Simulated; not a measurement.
# DyAs2Rb, a composed functional: a self-consistent calculation at fixed positions

Program: an electronic-structure code (development build), plane waves with its own PAW datasets. The cell is a known structure type with other elements put in, at an estimated volume. It was generated, and needn't be a real material.

## Input

Lengths are in Å, energies in eV and positions fractional. Keys for the starting density, mixing and convergence are left out.

```yaml
crystal:
  lattice:
    - [2.05836379, 3.56518833, 0.0]
    - [-2.05836379, 3.56518833, 0.0]
    - [0.0, -2.37679222, 7.73491644]
  atoms:
    - { symbol: Dy, position: [0.5, 0.5, 0.5] }
    - { symbol: As, position: [0.2312, 0.2312, 0.6936] }
    - { symbol: As, position: [0.7688, 0.7688, 0.3064] }
    - { symbol: Rb, position: [0.0, 0.0, 0.0] }
kpoints:
  mp_grid: { grid: [5, 5, 3], shift: [0.0, 0.0, 0.5] }
magnetization:
  spin_polarized: false
scf:
  occupations: { method: fermi_dirac }
  lower_state_search: standard
hamiltonian:
  pseudopotentials: { kind: paw }
  xc: { exchange: r2scan, correlation: pbe }
basis:
  ecutwfc: 500
```

## Result

- Free energy: -23620.4359 eV per cell, -5905.1090 eV per atom (its zero depends on the PAW datasets)
- Energy extrapolated to zero smearing: -23620.3311 eV per cell
- Valence electrons: 59
- k-points at the start of the run: 24
- Spin: not polarised

Electrons near each atom are the smooth valence density's integral over a sphere (radii in Å: Dy 1.40, As 1.40, Rb 1.40). The spheres may overlap, only waves up to 11 Å⁻¹ are summed, and the values aren't ionic charges.

| Atom | Electrons |
|---|---|
| Dy 1 | 17.85 |
| As 2 | 14.08 |
| As 3 | 14.08 |
| Rb 4 | 7.51 |

Long-wave Fourier components of the smooth valence density, as its integral over the cell times exp(-iG·r), in electrons:

| h k l | d, Å | Re | Im |
|---|---|---|---|
| 0 0 1 | 7.735 | -20.3 | 0.00 |
| 0 0 2 | 3.868 | 2.26 | 0.00 |
| 1 1 -1 | 3.524 | -6.23 | 0.00 |
| 0 1 0 | 3.524 | -6.23 | 0.00 |
| 1 0 0 | 3.524 | -6.23 | 0.00 |
| 1 1 0 | 3.408 | -2.76 | 0.00 |
| 0 1 -1 | 3.408 | -2.76 | 0.00 |
| 1 0 -1 | 3.408 | -2.76 | 0.00 |
| 1 1 -2 | 3.037 | 35.0 | 0.00 |
| 0 1 1 | 3.037 | 35.0 | 0.00 |
| 1 0 1 | 3.037 | 35.0 | 0.00 |
| 0 1 -2 | 2.827 | 2.64 | 0.00 |
| 1 0 -2 | 2.827 | 2.64 | 0.00 |
| 1 1 1 | 2.827 | 2.64 | 0.00 |

This state isn't known to be the ground state.
